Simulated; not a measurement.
# O3NiNd, a composed functional: a self-consistent calculation at fixed positions

Program: an electronic-structure code (development build), plane waves with its own PAW datasets. The cell is a known structure type with other elements put in, at an estimated volume. It was generated, and needn't be a real material.

## Input

Lengths are in Å, energies in eV and positions fractional. Keys for the starting density, mixing and convergence are left out.

```yaml
crystal:
  lattice:
    - [3.827686, 0.0, 0.0]
    - [0.0, 3.827686, 0.0]
    - [0.0, 0.0, 3.827686]
  atoms:
    - { symbol: O, position: [0.5, 0.5, 0.0], spin: 0.0 }
    - { symbol: O, position: [0.0, 0.5, 0.5], spin: 0.0 }
    - { symbol: O, position: [0.5, 0.0, 0.5], spin: 0.0 }
    - { symbol: Ni, position: [0.5, 0.5, 0.5], spin: 2.0 }
    - { symbol: Nd, position: [0.0, 0.0, 0.0], spin: 3.0 }
kpoints:
  mp_grid: { grid: [5, 5, 5], shift: [0, 0, 0] }
magnetization:
  spin_polarized: true
scf:
  occupations: { method: fermi_dirac, width: 0.0258 }
hamiltonian:
  pseudopotentials: { kind: paw }
  xc: { preset: r2scan0, exx: 0.22 }
basis:
  ecutwfc: 500
```

## Result

- Free energy: -14895.8474 eV per cell, -2979.1695 eV per atom (its zero depends on the PAW datasets)
- Energy extrapolated to zero smearing: -14895.8472 eV per cell
- Valence electrons: 50
- k-points at the start of the run: 10
- Spin: collinear
- Total spin moment of the cell: about 4.0 μB

Electrons near each atom are the smooth valence density's integral over a sphere (radii in Å: O 0.95, Ni 1.38, Nd 1.40). The spheres may overlap, only waves up to 11 Å⁻¹ are summed, and the values aren't ionic charges. The spin moments are the program's own, from other spheres that don't overlap.

| Atom | Electrons | Spin moment, μB |
|---|---|---|
| O 1 | 5.75 | -0.09 |
| O 2 | 5.75 | -0.10 |
| O 3 | 5.73 | -0.16 |
| Ni 4 | 18.64 | 1.25 |
| Nd 5 | 11.23 | 2.98 |

Long-wave Fourier components of the smooth valence density, as the integral over the cell of the density times exp(-iG·r), in electrons:

| h k l | d, Å | Re | Im |
|---|---|---|---|
| 0 0 1 | 3.828 | -11.5 | 0.00 |
| 0 1 0 | 3.828 | -11.6 | 0.00 |
| 1 0 0 | 3.828 | -11.5 | 0.00 |
| 0 1 1 | 2.707 | 14.1 | 0.00 |
| 0 1 -1 | 2.707 | 14.1 | 0.00 |
| 1 0 1 | 2.707 | 14.1 | 0.00 |
| 1 0 -1 | 2.707 | 14.1 | 0.00 |
| 1 1 0 | 2.707 | 14.1 | 0.00 |
| 1 -1 0 | 2.707 | 14.1 | 0.00 |
| 1 1 1 | 2.210 | 3.10 | 0.00 |
| 1 1 -1 | 2.210 | 3.10 | 0.00 |
| 1 -1 1 | 2.210 | 3.11 | 0.00 |
| 1 -1 -1 | 2.210 | 3.10 | 0.00 |
| 0 0 2 | 1.914 | 21.3 | 0.00 |

A later search on this cell and these settings reached a state 1.3 meV per atom lower, so the state above isn't the ground state. A hybrid can settle in a wrong state on a partly filled d or f shell, so these values are doubtful.
